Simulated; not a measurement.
# Sc2Br2O2, a composed functional: a self-consistent calculation at fixed positions

Program: an electronic-structure code (development build), plane waves with its own PAW datasets. The cell is a known structure type with other elements put in, then strained and with its atoms displaced. It was generated, and needn't be a real material.

## Input

Lengths are in Å, energies in eV and positions fractional. Keys for the starting density, mixing and convergence are left out.

```yaml
crystal:
  lattice:
    - [4.047225, -0.012383, 0.005848]
    - [-0.012383, 4.084198, -0.000541]
    - [0.009771, -0.000904, 6.76326]
  atoms:
    - { symbol: Sc, position: [0.250579, 0.240043, 0.1625] }
    - { symbol: Sc, position: [0.758356, 0.725277, 0.817128] }
    - { symbol: Br, position: [0.244409, 0.289897, 0.630774] }
    - { symbol: Br, position: [0.730735, 0.770772, 0.359299] }
    - { symbol: O, position: [0.771808, 0.273053, 0.993461] }
    - { symbol: O, position: [0.241052, 0.787853, 0.004039] }
kpoints:
  mp_grid: { grid: [5, 5, 3], shift: [0.5, 0.5, 0.5] }
magnetization:
  spin_polarized: false
scf:
  occupations: { method: fermi_dirac }
  lower_state_search: "off"
hamiltonian:
  pseudopotentials: { kind: paw }
  xc: { exchange: r2scan, correlation: pbesol }
basis:
  ecutwfc: 500
```

## Result

- Free energy: -11036.5189 eV per cell, -1839.4198 eV per atom (its zero depends on the PAW datasets)
- Energy extrapolated to zero smearing: -11036.5189 eV per cell
- Valence electrons: 48
- k-points at the start of the run: 38
- Spin: not polarised

Electrons near each atom are the smooth valence density's integral over a sphere (radii in Å: Sc 1.40, Br 1.40, O 0.95). The spheres may overlap, only waves up to 11 Å⁻¹ are summed, and the values aren't ionic charges.

| Atom | Electrons |
|---|---|
| Sc 1 | 9.22 |
| Sc 2 | 9.15 |
| Br 3 | 6.17 |
| Br 4 | 6.16 |
| O 5 | 5.64 |
| O 6 | 5.64 |

Long-wave Fourier components of the smooth valence density, as the integral over the cell of the density times exp(-iG·r), in electrons:

| h k l | d, Å | Re | Im |
|---|---|---|---|
| 0 0 1 | 6.763 | 12.6 | 0.40 |
| 0 1 0 | 4.084 | -0.75 | -0.06 |
| 1 0 0 | 4.047 | 1.02 | -0.08 |
| 0 1 -1 | 3.497 | 6.83 | 1.69 |
| 0 1 1 | 3.496 | -5.69 | -3.28 |
| 1 0 1 | 3.477 | -5.62 | 0.18 |
| 1 0 -1 | 3.468 | 8.21 | -1.47 |
| 0 0 2 | 3.382 | 1.44 | -0.87 |
| 1 -1 0 | 2.884 | 8.21 | -1.58 |
| 1 1 0 | 2.866 | -8.42 | -2.44 |
| 1 -1 1 | 2.655 | -5.18 | -2.67 |
| 1 -1 -1 | 2.650 | -6.53 | -2.79 |
| 1 1 1 | 2.641 | 5.75 | -2.82 |
| 1 1 -1 | 2.637 | 5.82 | -2.55 |

This state isn't known to be the ground state.
